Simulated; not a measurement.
# FeF6Rb2Na, r2SCAN: a self-consistent calculation at fixed positions

Program: an electronic-structure code (development build), plane waves with its own PAW datasets. The cell is strained, with displaced atoms. It was generated, and needn't be a real material.

## Input

Lengths are in Å, energies in eV and positions fractional. Keys for the starting density, mixing and convergence are left out.

```yaml
crystal:
  lattice:
    - [0.015664, 4.2008, 4.242268]
    - [4.183325, 0.018709, 4.239223]
    - [4.223043, 4.237474, -0.021009]
  atoms:
    - { symbol: Fe, position: [0.995523, 0.998317, 0.008439], spin: -4.0 }
    - { symbol: F, position: [0.789689, 0.215531, 0.234936] }
    - { symbol: F, position: [0.225276, 0.77909, 0.23977] }
    - { symbol: F, position: [0.208264, 0.784395, 0.769305] }
    - { symbol: F, position: [0.784589, 0.220424, 0.772219] }
    - { symbol: F, position: [0.227058, 0.231569, 0.754675] }
    - { symbol: F, position: [0.79115, 0.769165, 0.217711] }
    - { symbol: Rb, position: [0.262796, 0.248107, 0.248788] }
    - { symbol: Rb, position: [0.748035, 0.74493, 0.76977] }
    - { symbol: Na, position: [0.505733, 0.527972, 0.485714] }
kpoints:
  mp_grid: { grid: [4, 4, 4], shift: [0.0, 0.5, 0.5] }
magnetization:
  spin_polarized: true
scf:
  occupations: { method: gaussian, width: 0.0292 }
  lower_state_search: "off"
hamiltonian:
  pseudopotentials: { kind: paw }
  xc: r2scan
basis:
  ecutwfc: 500
```

## Result

- Free energy: -17400.8965 eV per cell, -1740.0896 eV per atom (its zero depends on the PAW datasets)
- Valence electrons: 85
- Spin: collinear
- Total spin moment of the cell: about -5.0 μB

Electrons near each atom are the smooth valence density's integral over a sphere (radii in Å: Fe 1.40, F 0.96, Rb 1.40, Na 1.40). The spheres may overlap, only waves up to 11 Å⁻¹ are summed, and the values aren't ionic charges. The spin moments are the program's own, from other spheres that don't overlap.

| Atom | Electrons | Spin moment, μB |
|---|---|---|
| Fe 1 | 16.40 | -3.94 |
| F 2 | 6.77 | -0.11 |
| F 3 | 6.76 | -0.09 |
| F 4 | 6.76 | -0.10 |
| F 5 | 6.76 | -0.11 |
| F 6 | 6.74 | -0.09 |
| F 7 | 6.78 | -0.11 |
| Rb 8 | 7.47 | 0.00 |
| Rb 9 | 7.47 | 0.00 |
| Na 10 | 8.40 | 0.00 |

Long-wave Fourier components of the smooth valence density, as its integral over the cell times exp(-iG·r), in electrons:

| h k l | d, Å | Re | Im |
|---|---|---|---|
| 0 0 1 | 4.909 | 10.8 | -1.34 |
| 1 1 1 | 4.877 | 10.5 | 0.70 |
| 1 0 0 | 4.852 | 13.4 | 0.41 |
| 0 1 0 | 4.847 | 12.4 | 1.46 |
| 1 1 0 | 4.251 | 21.7 | -0.50 |
| 1 0 1 | 4.210 | 21.6 | 2.28 |
| 0 1 1 | 4.195 | 21.8 | 0.01 |
| 0 1 -1 | 2.998 | 15.4 | 0.31 |
| 1 0 -1 | 2.994 | 16.2 | 1.65 |
| 1 1 2 | 2.991 | 15.2 | 0.59 |
| 2 1 1 | 2.985 | 16.0 | -0.41 |
| 1 2 1 | 2.978 | 15.6 | -3.32 |
| 1 -1 0 | 2.952 | 16.6 | 0.34 |
| 1 1 -1 | 2.568 | 1.60 | 3.41 |

This state isn't known to be the ground state.
